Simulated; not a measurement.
# S2TlCr, PBE0: a self-consistent calculation at fixed positions

Program: an electronic-structure code (development build), plane waves with its own PAW datasets. The cell is a crystal's, with a point defect. It was generated, and needn't be a real material.

## Input

Lengths are in Å, energies in eV and positions fractional. Keys for the starting density, mixing and convergence are left out.

```yaml
crystal:
  lattice:
    - [3.567505, -0.086612, -0.063081]
    - [-1.858761, 3.165531, 0.112999]
    - [-1.939031, 1.278298, 7.640789]
  atoms:
    - { symbol: S, position: [0.190114, 0.87815, 0.489796] }
    - { symbol: Tl, position: [0.393895, 0.579739, 0.176346] }
    - { symbol: Cr, position: [0.991225, 0.978396, 0.973693], spin: 3.0 }
    - { symbol: S, position: [0.650566, 0.41495, 0.789255] }
kpoints:
  mp_grid: { grid: [4, 4, 1], shift: [0, 0, 0] }
magnetization:
  spin_polarized: true
scf:
  occupations: { method: fermi_dirac }
hamiltonian:
  pseudopotentials: { kind: paw }
  xc: pbe0
basis:
  ecutwfc: 420
```

## Result

The hybrid ran on the mesh above. Its free energy and density were then corrected to a 6×6×3 mesh, by adding the change that a PBE run showed between the two meshes.

- Free energy: -16624.9924 eV per cell, -4156.2481 eV per atom (its zero depends on the PAW datasets)
- Valence electrons: 39
- k-points at the start of the run: 10
- Spin: collinear
- Total spin moment of the cell: about 3.9 μB

Electrons near each atom are the smooth valence density's integral over a sphere (radii in Å: S 1.32, Tl 1.40, Cr 1.40). The spheres may overlap, only waves up to 11 Å⁻¹ are summed, and the values aren't ionic charges. The spin moments are the program's own, from other spheres that don't overlap.

| Atom | Electrons | Spin moment, μB |
|---|---|---|
| S 1 | 4.89 | 0.71 |
| Tl 2 | 11.40 | 0.00 |
| Cr 3 | 13.33 | 3.32 |
| S 4 | 5.20 | -0.34 |

Long-wave Fourier components of the smooth valence density, as its integral over the cell times exp(-iG·r), in electrons:

| h k l | d, Å | Re | Im |
|---|---|---|---|
| 0 0 1 | 7.571 | 13.9 | -3.39 |
| 0 0 2 | 3.786 | 5.47 | -1.11 |
| 1 -1 -1 | 3.151 | 3.25 | 4.67 |
| 0 1 0 | 3.067 | 2.86 | 5.11 |
| 0 1 1 | 3.045 | 8.28 | 5.32 |
| 1 0 0 | 3.004 | 3.41 | -3.99 |
| 1 -1 0 | 3.000 | 11.3 | 0.68 |
| 1 0 -1 | 2.932 | 11.4 | -3.33 |
| 1 -1 -2 | 2.826 | -0.45 | -5.11 |
| 0 1 -1 | 2.676 | 0.65 | -3.41 |
| 1 0 1 | 2.671 | 0.17 | 5.49 |
| 0 1 2 | 2.633 | 16.2 | 7.87 |
| 1 -1 1 | 2.529 | 16.1 | 2.39 |
| 1 0 -2 | 2.526 | 15.4 | -6.15 |

This state isn't known to be the ground state. A hybrid can settle in a wrong state on a partly filled d or f shell, so these values are doubtful.
